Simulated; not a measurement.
# Au2Sr2As2, PBE: a self-consistent calculation at fixed positions

Program: an electronic-structure code (development build), plane waves with its own PAW datasets. The cell is a known structure type with other elements put in, then strained and with its atoms displaced. It was generated, and needn't be a real material.

## Input

Lengths are in Å, energies in eV and positions fractional. Keys for the starting density, mixing and convergence are left out.

```yaml
crystal:
  lattice:
    - [2.380624, 3.894674, 0.05974]
    - [-2.320642, 3.860043, 0.08328]
    - [-0.043814, 0.153693, 8.685811]
  atoms:
    - { symbol: Au, position: [0.968505, 0.949686, 0.018165] }
    - { symbol: Au, position: [0.019941, 0.017497, 0.528832] }
    - { symbol: Sr, position: [0.33395, 0.337513, 0.245988] }
    - { symbol: Sr, position: [0.648203, 0.679967, 0.732508] }
    - { symbol: As, position: [0.317419, 0.353682, 0.757528] }
    - { symbol: As, position: [0.66486, 0.663324, 0.265842] }
kpoints:
  mp_grid: { grid: [5, 5, 2], shift: [0.0, 0.0, 0.5] }
magnetization:
  spin_polarized: false
scf:
  occupations: { method: fermi_dirac }
  lower_state_search: "off"
hamiltonian:
  pseudopotentials: { kind: paw }
  xc: pbe
basis:
  ecutwfc: 420
```

## Result

- Free energy: -43098.7158 eV per cell, -7183.1193 eV per atom (its zero depends on the PAW datasets)
- Energy extrapolated to zero smearing: -43098.6657 eV per cell
- Valence electrons: 88
- k-points at the start of the run: 25
- Spin: not polarised

Electrons near each atom are the smooth valence density's integral over a sphere (radii in Å: Au 1.40, Sr 1.40, As 1.40). The spheres may overlap, only waves up to 11 Å⁻¹ are summed, and the values aren't ionic charges.

| Atom | Electrons |
|---|---|
| Au 1 | 17.66 |
| Au 2 | 17.68 |
| Sr 3 | 8.29 |
| Sr 4 | 8.30 |
| As 5 | 14.04 |
| As 6 | 14.05 |

Long-wave Fourier components of the smooth valence density, as the integral over the cell of the density times exp(-iG·r), in electrons:

| h k l | d, Å | Re | Im |
|---|---|---|---|
| 0 0 1 | 8.681 | -1.32 | 1.18 |
| 0 0 2 | 4.341 | -8.74 | -6.91 |
| 1 0 0 | 4.047 | 10.8 | 0.06 |
| 0 1 0 | 3.992 | 8.85 | 3.93 |
| 1 1 0 | 3.875 | 9.36 | 3.61 |
| 1 0 1 | 3.682 | 11.8 | 3.76 |
| 0 1 1 | 3.666 | 9.39 | 4.12 |
| 1 0 -1 | 3.654 | -10.5 | 0.77 |
| 0 1 -1 | 3.590 | -9.41 | 3.06 |
| 1 1 1 | 3.587 | -9.27 | 12.8 |
| 1 1 -1 | 3.492 | 7.83 | 10.6 |
| 0 1 2 | 2.979 | 37.2 | -5.89 |
| 1 0 2 | 2.975 | 35.8 | -5.46 |
| 1 0 -2 | 2.945 | 36.0 | 9.14 |

This state isn't known to be the ground state.
